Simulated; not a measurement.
# N16Be8Si8, r2SCAN: a self-consistent calculation at fixed positions

Program: an electronic-structure code (development build), plane waves with its own PAW datasets. The cell is a slab in vacuum. It was generated, and needn't be a real material.

## Input

Lengths are in Å, energies in eV and positions fractional. Keys for the starting density, mixing and convergence are left out.

```yaml
crystal:
  lattice:
    - [4.730421, 0.0, 0.0]
    - [0.114754, -5.777899, 0.0]
    - [0.0, 0.0, 16.859992]
  atoms:
    - { symbol: "N", position: [0.385973, 0.130328, 0.083545] }
    - { symbol: "N", position: [0.330768, 0.182533, 0.380433] }
    - { symbol: "N", position: [0.890939, 0.893472, 0.047451] }
    - { symbol: "N", position: [0.854345, 0.916384, 0.331442] }
    - { symbol: "N", position: [0.864438, 0.641779, 0.192283] }
    - { symbol: "N", position: [0.898249, 0.682371, 0.483856] }
    - { symbol: "N", position: [0.34349, 0.36093, 0.240006] }
    - { symbol: "N", position: [0.354299, 0.444555, 0.532247] }
    - { symbol: Be, position: [0.000158, 0.648764, 0.116495] }
    - { symbol: Be, position: [0.977488, 0.689246, 0.383554] }
    - { symbol: Be, position: [0.511211, 0.394161, 0.052538] }
    - { symbol: Be, position: [0.503556, 0.429969, 0.334902] }
    - { symbol: Be, position: [0.478767, 0.136217, 0.201326] }
    - { symbol: Be, position: [0.437161, 0.183263, 0.479598] }
    - { symbol: Be, position: [0.010889, 0.895717, 0.241182] }
    - { symbol: Be, position: [0.989439, 0.918523, 0.523741] }
    - { symbol: "N", position: [0.365466, 0.628315, 0.091203] }
    - { symbol: "N", position: [0.363153, 0.644913, 0.372304] }
    - { symbol: "N", position: [0.867111, 0.401285, 0.044181] }
    - { symbol: "N", position: [0.828058, 0.408488, 0.345463] }
    - { symbol: "N", position: [0.834955, 0.153874, 0.199069] }
    - { symbol: "N", position: [0.824994, 0.154127, 0.477986] }
    - { symbol: "N", position: [0.343402, 0.858331, 0.242434] }
    - { symbol: "N", position: [0.292041, 0.941621, 0.522386] }
    - { symbol: Si, position: [0.963992, 0.138621, 0.087565] }
    - { symbol: Si, position: [0.014471, 0.158016, 0.380718] }
    - { symbol: Si, position: [0.489991, 0.867285, 0.052074] }
    - { symbol: Si, position: [0.489304, 0.87785, 0.346941] }
    - { symbol: Si, position: [0.478852, 0.659077, 0.191326] }
    - { symbol: Si, position: [0.4834, 0.671453, 0.469864] }
    - { symbol: Si, position: [0.985506, 0.38935, 0.236727] }
    - { symbol: Si, position: [0.964251, 0.454023, 0.517896] }
kpoints:
  mp_grid: { grid: [4, 3, 1], shift: [0.0, 0.5, 0.0] }
magnetization:
  spin_polarized: false
scf:
  occupations: { method: fermi_dirac, width: 0.0102 }
  lower_state_search: "off"
hamiltonian:
  pseudopotentials: { kind: paw }
  xc: r2scan
basis:
  ecutwfc: 500
```

## Result

- Free energy: -12035.8626 eV per cell, -376.1207 eV per atom (its zero depends on the PAW datasets)
- Energy extrapolated to zero smearing: -12035.8626 eV per cell
- Valence electrons: 128
- k-points at the start of the run: 7
- Spin: not polarised

Electrons near each atom are the smooth valence density's integral over a sphere (radii in Å: N 1.02, Be 1.31, Si 1.40). The spheres may overlap, only waves up to 11 Å⁻¹ are summed, and the values aren't ionic charges.

| Atom | Electrons |
|---|---|
| N 1 | 5.15 |
| N 2 | 5.39 |
| N 3 | 5.12 |
| N 4 | 5.32 |
| N 5 | 5.43 |
| N 6 | 5.49 |
| N 7 | 5.27 |
| N 8 | 5.01 |
| Be 9 | 3.85 |
| Be 10 | 3.29 |
| Be 11 | 3.24 |
| Be 12 | 4.34 |
| Be 13 | 3.41 |
| Be 14 | 3.29 |
| Be 15 | 3.71 |
| Be 16 | 4.22 |
| N 17 | 5.37 |
| N 18 | 5.55 |
| N 19 | 5.01 |
| N 20 | 5.24 |
| N 21 | 5.26 |
| N 22 | 5.04 |
| N 23 | 5.45 |
| N 24 | 5.06 |
| Si 25 | 5.18 |
| Si 26 | 6.04 |
| Si 27 | 4.94 |
| Si 28 | 5.60 |
| Si 29 | 5.49 |
| Si 30 | 4.73 |
| Si 31 | 5.65 |
| Si 32 | 5.10 |

Long-wave Fourier components of the smooth valence density, as its integral over the cell times exp(-iG·r), in electrons:

| h k l | d, Å | Re | Im |
|---|---|---|---|
| 0 0 1 | 16.860 | -16.2 | -67.1 |
| 0 0 2 | 8.430 | 14.7 | -5.36 |
| 0 1 0 | 5.778 | -0.92 | 1.17 |
| 0 0 3 | 5.620 | -9.16 | -14.0 |
| 0 1 1 | 5.466 | 1.81 | 0.08 |
| 0 1 -1 | 5.466 | 1.02 | -0.46 |
| 0 1 2 | 4.766 | 2.26 | 1.43 |
| 0 1 -2 | 4.766 | -0.16 | -0.65 |
| 1 0 0 | 4.729 | 2.08 | -1.51 |
| 1 0 1 | 4.554 | 1.51 | 5.76 |
| 1 0 -1 | 4.554 | -0.69 | 6.11 |
| 0 0 4 | 4.215 | 11.1 | -14.4 |
| 1 0 2 | 4.125 | 0.99 | 0.57 |
| 1 0 -2 | 4.125 | 4.28 | -0.57 |

This state isn't known to be the ground state.
